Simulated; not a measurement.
# V6B8, r2SCAN: a self-consistent calculation at fixed positions

Program: an electronic-structure code (development build), plane waves with its own PAW datasets. The cell is a slab in vacuum. It was generated, and needn't be a real material.

## Input

Lengths are in Å, energies in eV and positions fractional. Keys for the starting density, mixing and convergence are left out.

```yaml
crystal:
  lattice:
    - [6.778855, 0.0, 0.0]
    - [0.690273, 2.868774, 0.0]
    - [0.0, 0.0, 22.25753506]
  atoms:
    - { symbol: V, position: [0.018093, 0.984968, 0.44476108] }
    - { symbol: V, position: [0.148628, 0.912826, 0.56634816] }
    - { symbol: V, position: [0.391397, 0.335409, 0.41085531] }
    - { symbol: V, position: [0.498328, 0.319954, 0.54129766] }
    - { symbol: V, position: [0.68815, 0.633959, 0.46577154] }
    - { symbol: V, position: [0.820006, 0.567698, 0.59545344] }
    - { symbol: B, position: [0.228882, 0.425432, 0.49183012] }
    - { symbol: B, position: [0.344492, 0.31843, 0.6172924] }
    - { symbol: B, position: [0.860208, 0.632044, 0.38189314] }
    - { symbol: B, position: [0.983903, 0.520322, 0.50785349] }
    - { symbol: B, position: [0.714711, 0.153499, 0.38998656] }
    - { symbol: B, position: [0.848986, 0.017092, 0.51998134] }
    - { symbol: B, position: [0.346008, 0.855274, 0.47826557] }
    - { symbol: B, position: [0.4563, 0.749876, 0.61810686] }
kpoints:
  mp_grid: { grid: [3, 6, 1], shift: [0.5, 0.5, 0.0] }
magnetization:
  spin_polarized: false
scf:
  occupations: { method: fermi_dirac }
  lower_state_search: "off"
hamiltonian:
  pseudopotentials: { kind: paw }
  xc: r2scan
efield:
  axis: 3
  dipole_correction: true
  amplitude: -0.183
basis:
  ecutwfc: 500
```

## Result

- Free energy: -18754.1525 eV per cell, -1339.5823 eV per atom (its zero depends on the PAW datasets)
- Energy extrapolated to zero smearing: -18754.0128 eV per cell
- Valence electrons: 102
- k-points at the start of the run: 9
- Spin: not polarised

Electrons near each atom are the smooth valence density's integral over a sphere (radii in Å: V 1.40, B 1.15). The spheres may overlap, only waves up to 11 Å⁻¹ are summed, and the values aren't ionic charges.

| Atom | Electrons |
|---|---|
| V 1 | 13.15 |
| V 2 | 12.81 |
| V 3 | 12.49 |
| V 4 | 13.06 |
| V 5 | 13.06 |
| V 6 | 12.24 |
| B 7 | 3.88 |
| B 8 | 3.29 |
| B 9 | 2.93 |
| B 10 | 3.98 |
| B 11 | 3.16 |
| B 12 | 3.69 |
| B 13 | 3.61 |
| B 14 | 3.25 |

Long-wave Fourier components of the smooth valence density, as the integral over the cell of the density times exp(-iG·r), in electrons:

| h k l | d, Å | Re | Im |
|---|---|---|---|
| 0 0 1 | 22.258 | -91.0 | 1.92 |
| 0 0 2 | 11.129 | 62.7 | -2.64 |
| 0 0 3 | 7.419 | -28.0 | 1.70 |
| 1 0 0 | 6.591 | -1.55 | 2.52 |
| 1 0 1 | 6.319 | 1.24 | -0.66 |
| 1 0 -1 | 6.319 | 0.98 | -3.52 |
| 1 0 2 | 5.671 | -0.32 | -1.29 |
| 1 0 -2 | 5.671 | -0.04 | 3.61 |
| 0 0 4 | 5.564 | -1.42 | 0.49 |
| 1 0 3 | 4.927 | 0.17 | 1.82 |
| 1 0 -3 | 4.927 | -0.85 | -2.91 |
| 0 0 5 | 4.452 | 19.0 | -2.95 |
| 1 0 4 | 4.252 | -2.31 | 0.55 |
| 1 0 -4 | 4.252 | 1.86 | 1.36 |

This state isn't known to be the ground state.
